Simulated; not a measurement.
# LuO5NRuBa2, PBE +U: a self-consistent calculation at fixed positions

Program: an electronic-structure code (development build), plane waves with its own PAW datasets. The cell is a crystal's, with a point defect. It was generated, and needn't be a real material.

## Input

Lengths are in Å, energies in eV and positions fractional. Keys for the starting density, mixing and convergence are left out.

```yaml
crystal:
  lattice:
    - [0.088678, 4.30148, 4.436962]
    - [4.132732, 0.201505, 4.324135]
    - [4.288291, 4.344212, 0.045946]
  atoms:
    - { symbol: Lu, position: [0.020703, 0.980381, 0.975839] }
    - { symbol: O, position: [0.740863, 0.252552, 0.260825] }
    - { symbol: O, position: [0.263148, 0.732485, 0.25731] }
    - { symbol: O, position: [0.27178, 0.737695, 0.744149] }
    - { symbol: "N", position: [0.722619, 0.265801, 0.748016] }
    - { symbol: O, position: [0.263222, 0.263917, 0.71272] }
    - { symbol: O, position: [0.742644, 0.74069, 0.245058] }
    - { symbol: Ru, position: [0.509172, 0.498939, 0.493398] }
    - { symbol: Ba, position: [0.246135, 0.260959, 0.2466] }
    - { symbol: Ba, position: [0.76368, 0.760579, 0.73548] }
kpoints:
  mp_grid: { grid: [4, 4, 4], shift: [0.0, 0.0, 0.0] }
magnetization:
  spin_polarized: true
scf:
  occupations: { method: fermi_dirac }
hamiltonian:
  pseudopotentials: { kind: paw }
  xc: pbe
  hubbard:
    projectors: all-electron-ortho-atomic
    sites:
      - { species: Ru, l: d, u_eff: 2.64 }
      - { species: "N", l: p, u_eff: 0.0 }
    v: [{ species: [Ru, "N"], l: [d, p], v: 0.99, r_cut: 2.38 }]
total_charge: -1
basis:
  ecutwfc: 420
```

## Result

- Free energy: -35725.7795 eV per cell, -3572.5779 eV per atom (its zero depends on the PAW datasets)
- Energy extrapolated to zero smearing: -35725.7733 eV per cell
- Valence electrons: 97
- k-points at the start of the run: 36
- Spin: collinear
- Total spin moment of the cell: about 3.0 μB

Electrons near each atom are the smooth valence density's integral over a sphere (radii in Å: Lu 1.40, O 0.95, N 1.02, Ru 1.40, Ba 1.40). The spheres may overlap, only waves up to 11 Å⁻¹ are summed, and the values aren't ionic charges. The spin moments are the program's own, from other spheres that don't overlap.

| Atom | Electrons | Spin moment, μB |
|---|---|---|
| Lu 1 | 23.39 | 0.01 |
| O 2 | 5.66 | 0.10 |
| O 3 | 5.68 | 0.08 |
| O 4 | 5.75 | 0.05 |
| N 5 | 4.79 | 0.46 |
| O 6 | 5.64 | 0.05 |
| O 7 | 5.65 | 0.07 |
| Ru 8 | 15.46 | 1.34 |
| Ba 9 | 7.40 | 0.01 |
| Ba 10 | 7.41 | 0.02 |

Long-wave Fourier components of the smooth valence density, as its integral over the cell times exp(-iG·r), in electrons:

| h k l | d, Å | Re | Im |
|---|---|---|---|
| 1 1 1 | 5.033 | 7.03 | 2.08 |
| 0 0 1 | 4.964 | 5.71 | 1.46 |
| 1 0 0 | 4.887 | 5.92 | -3.04 |
| 0 1 0 | 4.720 | 5.84 | 3.48 |
| 1 1 0 | 4.355 | 30.9 | 1.09 |
| 1 0 1 | 4.215 | 32.6 | 0.47 |
| 0 1 1 | 4.160 | 29.7 | 7.22 |
| 2 1 1 | 3.087 | 26.3 | -2.73 |
| 1 1 2 | 3.052 | 24.9 | 7.91 |
| 1 0 -1 | 3.035 | 23.1 | -4.42 |
| 1 2 1 | 2.982 | 22.7 | 3.35 |
| 0 1 -1 | 2.973 | 25.5 | -0.21 |
| 1 -1 0 | 2.878 | 24.1 | -4.08 |
| 2 2 1 | 2.637 | 9.16 | 1.67 |

This state isn't known to be the ground state.
